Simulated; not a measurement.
# Al2Ag2, a composed functional: a self-consistent calculation at fixed positions

Program: an electronic-structure code (development build), plane waves with its own PAW datasets. The cell matches entry 1546733 of the Crystallography Open Database, at 1.037 times its volume per atom.

## Input

Lengths are in Å, energies in eV and positions fractional. Keys for the starting density, mixing and convergence are left out.

```yaml
crystal:
  lattice:
    - [3.011635, 0.0, 0.0]
    - [-1.505817, 2.608166, 0.0]
    - [-1.505817, 0.869389, 9.070321]
  atoms:
    - { symbol: Al, position: [0.37457, 0.62543, 0.12371] }
    - { symbol: Al, position: [0.62543, 0.37457, 0.87629] }
    - { symbol: Ag, position: [0.8782, 0.1218, 0.6346] }
    - { symbol: Ag, position: [0.1218, 0.8782, 0.3654] }
kpoints:
  mp_grid: { grid: [7, 7, 2], shift: [0.0, 0.0, 0.0] }
magnetization:
  spin_polarized: false
scf:
  occupations: { method: gaussian, width: 0.0634 }
  lower_state_search: "off"
hamiltonian:
  pseudopotentials: { kind: paw }
  xc: { exchange: pbe, correlation: pbe }
basis:
  ecutwfc: 420
```

## Result

- Free energy: -16256.3323 eV per cell, -4064.0831 eV per atom (its zero depends on the PAW datasets)
- Energy extrapolated to zero smearing: -16256.3313 eV per cell
- Valence electrons: 44
- k-points at the start of the run: 32
- Spin: not polarised

Electrons near each atom are the smooth valence density's integral over a sphere (radii in Å: Al 1.40, Ag 1.40). The spheres may overlap, only waves up to 11 Å⁻¹ are summed, and the values aren't ionic charges.

| Atom | Electrons |
|---|---|
| Al 1 | 2.02 |
| Al 2 | 2.02 |
| Ag 3 | 18.06 |
| Ag 4 | 18.06 |

Long-wave Fourier components of the smooth valence density, as its integral over the cell times exp(-iG·r), in electrons:

| h k l | d, Å | Re | Im |
|---|---|---|---|
| 0 0 1 | 9.070 | -20.4 | 0.00 |
| 0 0 2 | 4.535 | -3.68 | 0.00 |
| 0 0 3 | 3.023 | 20.3 | 0.00 |
| 0 1 0 | 2.596 | 15.9 | 0.00 |
| 1 -1 -1 | 2.596 | 15.9 | 0.00 |
| 1 0 0 | 2.596 | 15.9 | 0.00 |
| 0 1 1 | 2.562 | 0.91 | 0.00 |
| 1 -1 0 | 2.562 | 0.90 | 0.00 |
| 1 0 -1 | 2.562 | 0.91 | 0.00 |
| 0 1 -1 | 2.435 | -21.1 | 0.00 |
| 1 -1 -2 | 2.435 | -21.1 | 0.00 |
| 1 0 1 | 2.435 | -21.1 | 0.00 |
| 0 1 2 | 2.352 | -15.7 | 0.00 |
| 1 0 -2 | 2.352 | -15.7 | 0.00 |

This state isn't known to be the ground state.
